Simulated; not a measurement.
# F5Br2, PBE: a self-consistent calculation at fixed positions

Program: an electronic-structure code (development build), plane waves with its own PAW datasets. The cell is a crystal's, with a point defect. It was generated, and needn't be a real material.

## Input

Lengths are in Å, energies in eV and positions fractional. Keys for the starting density, mixing and convergence are left out.

```yaml
crystal:
  lattice:
    - [2.715315, 3.73179, -0.000581]
    - [2.713161, -3.730223, 0.000701]
    - [-0.000149, 0.001163, -6.768488]
  atoms:
    - { symbol: F, position: [0.127707, 0.883374, 0.024334] }
    - { symbol: F, position: [0.578112, 0.415571, 0.785857] }
    - { symbol: F, position: [0.450974, 0.572409, 0.267596] }
    - { symbol: F, position: [0.250232, 0.765001, 0.695431] }
    - { symbol: F, position: [0.760995, 0.244174, 0.216275] }
    - { symbol: Br, position: [0.3277, 0.659044, 0.933983] }
    - { symbol: Br, position: [0.650418, 0.345361, 0.432202] }
kpoints:
  mp_grid: { grid: [4, 4, 3], shift: [0.0, 0.5, 0.5] }
magnetization:
  spin_polarized: false
scf:
  occupations: { method: fermi_dirac, width: 0.1214 }
  lower_state_search: "off"
hamiltonian:
  pseudopotentials: { kind: paw }
  xc: pbe
total_charge: -1
basis:
  ecutwfc: 420
```

## Result

- Free energy: -9596.6329 eV per cell, -1370.9476 eV per atom (its zero depends on the PAW datasets)
- Energy extrapolated to zero smearing: -9596.6292 eV per cell
- Valence electrons: 50
- k-points at the start of the run: 24
- Spin: not polarised

Electrons near each atom are the smooth valence density's integral over a sphere (radii in Å: F 0.96, Br 1.40). The spheres may overlap, only waves up to 11 Å⁻¹ are summed, and the values aren't ionic charges.

| Atom | Electrons |
|---|---|
| F 1 | 6.77 |
| F 2 | 6.65 |
| F 3 | 6.68 |
| F 4 | 6.73 |
| F 5 | 6.80 |
| Br 6 | 7.12 |
| Br 7 | 6.97 |

Long-wave Fourier components of the smooth valence density, as its integral over the cell times exp(-iG·r), in electrons:

| h k l | d, Å | Re | Im |
|---|---|---|---|
| 0 0 1 | 6.769 | 6.35 | -1.45 |
| 1 0 0 | 4.391 | -11.4 | -3.58 |
| 0 1 0 | 4.389 | -10.4 | 3.65 |
| 1 -1 0 | 3.731 | -7.20 | -7.06 |
| 1 0 1 | 3.684 | 12.5 | -6.02 |
| 1 0 -1 | 3.683 | -4.52 | -5.41 |
| 0 1 -1 | 3.683 | 11.2 | 5.21 |
| 0 1 1 | 3.682 | -3.77 | 5.24 |
| 0 0 2 | 3.384 | -10.4 | 0.91 |
| 1 -1 1 | 3.268 | 7.52 | -2.83 |
| 1 -1 -1 | 3.267 | -5.84 | -0.36 |
| 1 1 0 | 2.714 | 29.3 | -1.34 |
| 1 0 2 | 2.681 | 7.37 | -10.7 |
| 1 0 -2 | 2.680 | 13.2 | 1.18 |

This state isn't known to be the ground state.
